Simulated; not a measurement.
# B2Ca2, a composed functional: a self-consistent calculation at fixed positions

Program: an electronic-structure code (development build), plane waves with its own PAW datasets. The cell is a known structure type with other elements put in, at an estimated volume. It was generated, and needn't be a real material.

## Input

Lengths are in Å, energies in eV and positions fractional. Keys for the starting density, mixing and convergence are left out.

```yaml
crystal:
  lattice:
    - [-3.603193, 0.0, 0.0]
    - [0.0, -4.229835, 0.0]
    - [0.0, 2.114918, 4.973973]
  atoms:
    - { symbol: B, position: [0.75, 0.07, 0.14] }
    - { symbol: B, position: [0.25, 0.93, 0.86] }
    - { symbol: Ca, position: [0.75, 0.36, 0.72] }
    - { symbol: Ca, position: [0.25, 0.64, 0.28] }
kpoints:
  mp_grid: { grid: [5, 5, 4], shift: [0.0, 0.5, 0.5] }
magnetization:
  spin_polarized: false
scf:
  occupations: { method: fermi_dirac }
  lower_state_search: "off"
hamiltonian:
  pseudopotentials: { kind: paw }
  xc:
    exchange: { pbe: { weight: 1.0, kappa: 1.162, mu: 0.1521 } }
    correlation: { pbe: { weight: 1.0, beta: 0.0875 } }
basis:
  ecutwfc: 420
```

## Result

- Free energy: -3899.5207 eV per cell, -974.8802 eV per atom (its zero depends on the PAW datasets)
- Energy extrapolated to zero smearing: -3899.4619 eV per cell
- Valence electrons: 26
- k-points at the start of the run: 30
- Spin: not polarised

Electrons near each atom are the smooth valence density's integral over a sphere (radii in Å: B 1.15, Ca 1.40). The spheres may overlap, only waves up to 11 Å⁻¹ are summed, and the values aren't ionic charges.

| Atom | Electrons |
|---|---|
| B 1 | 2.33 |
| B 2 | 2.33 |
| Ca 3 | 8.50 |
| Ca 4 | 8.50 |

Long-wave Fourier components of the smooth valence density, as its integral over the cell times exp(-iG·r), in electrons:

| h k l | d, Å | Re | Im |
|---|---|---|---|
| 0 0 1 | 4.974 | 0.07 | 0.00 |
| 0 1 0 | 3.893 | -5.20 | 0.00 |
| 0 1 -1 | 3.893 | -5.20 | 0.00 |
| 1 0 1 | 2.918 | -8.77 | 0.00 |
| 1 0 -1 | 2.918 | 8.77 | 0.00 |
| 1 1 -1 | 2.644 | -8.65 | 0.00 |
| 1 -1 1 | 2.644 | 8.65 | 0.00 |
| 1 1 0 | 2.644 | 8.65 | 0.00 |
| 1 -1 0 | 2.644 | -8.65 | 0.00 |
| 0 1 -2 | 2.610 | 9.03 | 0.00 |
| 0 1 1 | 2.610 | 9.02 | 0.00 |
| 0 0 2 | 2.487 | -9.29 | 0.00 |
| 0 2 -1 | 2.115 | 8.57 | 0.00 |
| 1 1 -2 | 2.114 | -4.59 | 0.00 |

This state isn't known to be the ground state.
